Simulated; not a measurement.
# MoNi4Cu3Br3, r2SCAN: a self-consistent calculation at fixed positions

Program: an electronic-structure code (development build), plane waves with its own PAW datasets. The cell is a stack of two films. It was generated, and needn't be a real material.

## Input

Lengths are in Å, energies in eV and positions fractional. Keys for the starting density, mixing and convergence are left out.

```yaml
crystal:
  lattice:
    - [4.457052, -0.055197, -0.000378]
    - [-1.869031, 3.475084, 0.030984]
    - [-0.001316, 0.134117, 15.432226]
  atoms:
    - { symbol: Mo, position: [0.379719, 0.243371, 0.184905], spin: 2.0 }
    - { symbol: Ni, position: [0.972014, 0.543216, 0.132679], spin: 2.0 }
    - { symbol: Ni, position: [0.152885, 0.12518, 0.024654], spin: 2.0 }
    - { symbol: Ni, position: [0.776308, 0.910875, 0.240352], spin: 2.0 }
    - { symbol: Ni, position: [0.551161, 0.778764, 0.081085], spin: 2.0 }
    - { symbol: Cu, position: [0.151887, 0.224103, 0.388599], spin: 1.0 }
    - { symbol: Cu, position: [0.434027, 0.884418, 0.604988], spin: 1.0 }
    - { symbol: Cu, position: [0.731054, 0.525351, 0.838848], spin: 1.0 }
    - { symbol: Br, position: [0.430699, 0.892222, 0.432741] }
    - { symbol: Br, position: [0.760435, 0.544265, 0.669385] }
    - { symbol: Br, position: [0.081114, 0.20097, 0.899554] }
kpoints:
  mp_grid: { grid: [5, 5, 2], shift: [0.5, 0.5, 0.5] }
magnetization:
  spin_polarized: true
scf:
  occupations: { method: fermi_dirac }
hamiltonian:
  pseudopotentials: { kind: paw }
  xc: r2scan
basis:
  ecutwfc: 500
```

## Result

- Free energy: -56616.5882 eV per cell, -5146.9626 eV per atom (its zero depends on the PAW datasets)
- Energy extrapolated to zero smearing: -56616.4710 eV per cell
- Valence electrons: 164
- k-points at the start of the run: 25
- Spin: collinear
- Total spin moment of the cell: about 2.3 μB

Electrons near each atom are the smooth valence density's integral over a sphere (radii in Å: Mo 1.40, Ni 1.38, Cu 1.40, Br 1.40). The spheres may overlap, only waves up to 11 Å⁻¹ are summed, and the values aren't ionic charges. The spin moments are the program's own, from other spheres that don't overlap.

| Atom | Electrons | Spin moment, μB |
|---|---|---|
| Mo 1 | 12.57 | 0.38 |
| Ni 2 | 17.71 | 0.42 |
| Ni 3 | 17.98 | 0.60 |
| Ni 4 | 17.51 | 0.00 |
| Ni 5 | 17.60 | 0.69 |
| Cu 6 | 18.36 | 0.02 |
| Cu 7 | 18.15 | 0.01 |
| Cu 8 | 18.16 | 0.02 |
| Br 9 | 6.18 | 0.01 |
| Br 10 | 6.11 | 0.00 |
| Br 11 | 6.52 | 0.01 |

Long-wave Fourier components of the smooth valence density, as its integral over the cell times exp(-iG·r), in electrons:

| h k l | d, Å | Re | Im |
|---|---|---|---|
| 0 0 1 | 15.430 | 28.3 | -32.4 |
| 0 0 2 | 7.715 | 0.30 | -26.5 |
| 0 0 3 | 5.144 | -10.9 | -11.1 |
| 1 0 0 | 3.899 | -2.37 | 0.11 |
| 0 0 4 | 3.858 | -39.9 | -11.1 |
| 1 0 1 | 3.788 | 3.18 | -0.81 |
| 1 0 -1 | 3.773 | 22.5 | 27.7 |
| 1 -1 0 | 3.587 | 22.2 | 6.14 |
| 1 -1 -1 | 3.502 | -4.56 | 9.11 |
| 1 0 2 | 3.492 | -2.67 | -12.5 |
| 1 -1 1 | 3.486 | 41.0 | -29.2 |
| 1 0 -2 | 3.468 | 0.10 | -53.7 |
| 0 1 0 | 3.451 | 10.6 | 4.13 |
| 0 1 1 | 3.381 | -23.2 | -14.1 |

This state isn't known to be the ground state.
